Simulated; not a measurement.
# Mo2Cl10, PBE: a self-consistent calculation at fixed positions

Program: an electronic-structure code (development build), plane waves with its own PAW datasets. The cell is strained, with displaced atoms. It was generated, and needn't be a real material.

## Input

Lengths are in Å, energies in eV and positions fractional. Keys for the starting density, mixing and convergence are left out.

```yaml
crystal:
  lattice:
    - [3.810726, -0.867403, 5.223714]
    - [-2.900202, 8.493456, 0.026194]
    - [-2.830477, -0.860007, 5.218525]
  atoms:
    - { symbol: Mo, position: [0.74169, 0.720437, 0.886407] }
    - { symbol: Mo, position: [0.300707, 0.283153, 0.078365] }
    - { symbol: Cl, position: [0.294789, 0.549649, 0.262159] }
    - { symbol: Cl, position: [0.707607, 0.451207, 0.745871] }
    - { symbol: Cl, position: [0.870021, 0.630169, 0.124649] }
    - { symbol: Cl, position: [0.150608, 0.357976, 0.852298] }
    - { symbol: Cl, position: [0.485328, 0.729268, 0.733791] }
    - { symbol: Cl, position: [0.496681, 0.261779, 0.307511] }
    - { symbol: Cl, position: [0.062587, 0.852093, 0.558778] }
    - { symbol: Cl, position: [0.918599, 0.161355, 0.475921] }
    - { symbol: Cl, position: [0.653112, 0.949789, 0.043351] }
    - { symbol: Cl, position: [0.338435, 0.072904, 0.930471] }
kpoints:
  mp_grid: { grid: [4, 2, 4], shift: [0.5, 0.5, 0.0] }
magnetization:
  spin_polarized: false
scf:
  occupations: { method: fermi_dirac }
  lower_state_search: "off"
hamiltonian:
  pseudopotentials: { kind: paw }
  xc: pbe
basis:
  ecutwfc: 420
```

## Result

- Free energy: -20715.1809 eV per cell, -1726.2651 eV per atom (its zero depends on the PAW datasets)
- Energy extrapolated to zero smearing: -20714.9837 eV per cell
- Valence electrons: 98
- k-points at the start of the run: 16
- Spin: not polarised

Electrons near each atom are the smooth valence density's integral over a sphere (radii in Å: Mo 1.40, Cl 1.28). The spheres may overlap, only waves up to 11 Å⁻¹ are summed, and the values aren't ionic charges.

| Atom | Electrons |
|---|---|
| Mo 1 | 12.89 |
| Mo 2 | 12.81 |
| Cl 3 | 6.19 |
| Cl 4 | 6.23 |
| Cl 5 | 6.25 |
| Cl 6 | 6.25 |
| Cl 7 | 6.25 |
| Cl 8 | 6.22 |
| Cl 9 | 6.33 |
| Cl 10 | 6.13 |
| Cl 11 | 6.16 |
| Cl 12 | 6.30 |

Long-wave Fourier components of the smooth valence density, as the integral over the cell of the density times exp(-iG·r), in electrons:

| h k l | d, Å | Re | Im |
|---|---|---|---|
| 0 1 0 | 8.381 | -7.82 | -1.45 |
| 1 -1 0 | 5.585 | 24.2 | -2.67 |
| 1 0 0 | 5.472 | -7.41 | -0.01 |
| 0 0 1 | 5.295 | 22.0 | 4.78 |
| 1 0 1 | 5.224 | -23.0 | 0.74 |
| 0 1 1 | 4.902 | -17.4 | 1.00 |
| 1 -1 1 | 4.790 | 13.9 | 1.04 |
| 0 2 0 | 4.191 | -17.8 | -1.05 |
| 0 1 -1 | 4.146 | 8.94 | -0.37 |
| 1 1 1 | 4.146 | -15.3 | 0.05 |
| 1 -2 0 | 4.111 | -4.42 | 0.98 |
| 1 1 0 | 3.977 | -19.9 | 3.41 |
| 0 2 1 | 3.626 | -9.74 | -2.66 |
| 1 -2 1 | 3.558 | 8.53 | 1.75 |

This state isn't known to be the ground state.
